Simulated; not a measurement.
# Sb2Rb2Y2Se6, r2SCAN: a self-consistent calculation at fixed positions

Program: an electronic-structure code (development build), plane waves with its own PAW datasets. The cell is a known structure type with other elements put in, then strained and with its atoms displaced. It was generated, and needn't be a real material.

## Input

Lengths are in Å, energies in eV and positions fractional. Keys for the starting density, mixing and convergence are left out.

```yaml
crystal:
  lattice:
    - [4.218545, 0.067044, -0.031554]
    - [1.983531, -8.12613, 0.056791]
    - [0.082176, 0.100768, -11.470959]
  atoms:
    - { symbol: Sb, position: [0.389742, 0.094875, 0.759613] }
    - { symbol: Sb, position: [0.601861, 0.908895, 0.235768] }
    - { symbol: Rb, position: [0.713379, 0.495308, 0.772998] }
    - { symbol: Rb, position: [0.248295, 0.486828, 0.260969] }
    - { symbol: "Y", position: [0.977227, 0.993876, 0.991563] }
    - { symbol: "Y", position: [0.00352, 0.988341, 0.517024] }
    - { symbol: Se, position: [0.456537, 0.253744, 0.937709] }
    - { symbol: Se, position: [0.644428, 0.712262, 0.470185] }
    - { symbol: Se, position: [0.577425, 0.782367, 0.021834] }
    - { symbol: Se, position: [0.334643, 0.274565, 0.528318] }
    - { symbol: Se, position: [0.073196, 0.874049, 0.754594] }
    - { symbol: Se, position: [0.954843, 0.13493, 0.228421] }
kpoints:
  mp_grid: { grid: [5, 3, 2], shift: [0.0, 0.0, 0.5] }
magnetization:
  spin_polarized: false
scf:
  occupations: { method: fermi_dirac }
  lower_state_search: "off"
hamiltonian:
  pseudopotentials: { kind: paw }
  xc: r2scan
basis:
  ecutwfc: 500
```

## Result

- Free energy: -60153.9643 eV per cell, -5012.8304 eV per atom (its zero depends on the PAW datasets)
- Energy extrapolated to zero smearing: -60153.8644 eV per cell
- Valence electrons: 166
- k-points at the start of the run: 15
- Spin: not polarised

Electrons near each atom are the smooth valence density's integral over a sphere (radii in Å: Sb 1.40, Rb 1.40, Y 1.40, Se 1.40). The spheres may overlap, only waves up to 11 Å⁻¹ are summed, and the values aren't ionic charges.

| Atom | Electrons |
|---|---|
| Sb 1 | 13.18 |
| Sb 2 | 12.99 |
| Rb 3 | 7.47 |
| Rb 4 | 7.45 |
| Y 5 | 8.84 |
| Y 6 | 8.59 |
| Se 7 | 15.16 |
| Se 8 | 14.92 |
| Se 9 | 15.15 |
| Se 10 | 14.93 |
| Se 11 | 15.15 |
| Se 12 | 15.01 |

Long-wave Fourier components of the smooth valence density, as its integral over the cell times exp(-iG·r), in electrons:

| h k l | d, Å | Re | Im |
|---|---|---|---|
| 0 0 1 | 11.469 | 4.42 | 5.41 |
| 0 1 0 | 8.156 | 43.7 | -1.23 |
| 0 1 -1 | 6.702 | 5.71 | -2.11 |
| 0 1 1 | 6.593 | 16.6 | 1.36 |
| 0 0 2 | 5.734 | 1.20 | 4.76 |
| 0 1 -2 | 4.730 | -15.3 | 12.2 |
| 0 1 2 | 4.653 | -10.5 | -2.44 |
| 1 0 0 | 4.114 | -19.1 | -0.24 |
| 0 2 0 | 4.078 | -17.1 | 6.45 |
| 1 1 0 | 4.052 | -13.5 | -0.61 |
| 1 0 1 | 3.895 | 9.55 | 2.97 |
| 0 2 -1 | 3.863 | 7.24 | 7.05 |
| 1 0 -1 | 3.850 | -24.8 | 9.76 |
| 1 1 1 | 3.832 | -0.70 | 6.38 |

This state isn't known to be the ground state.
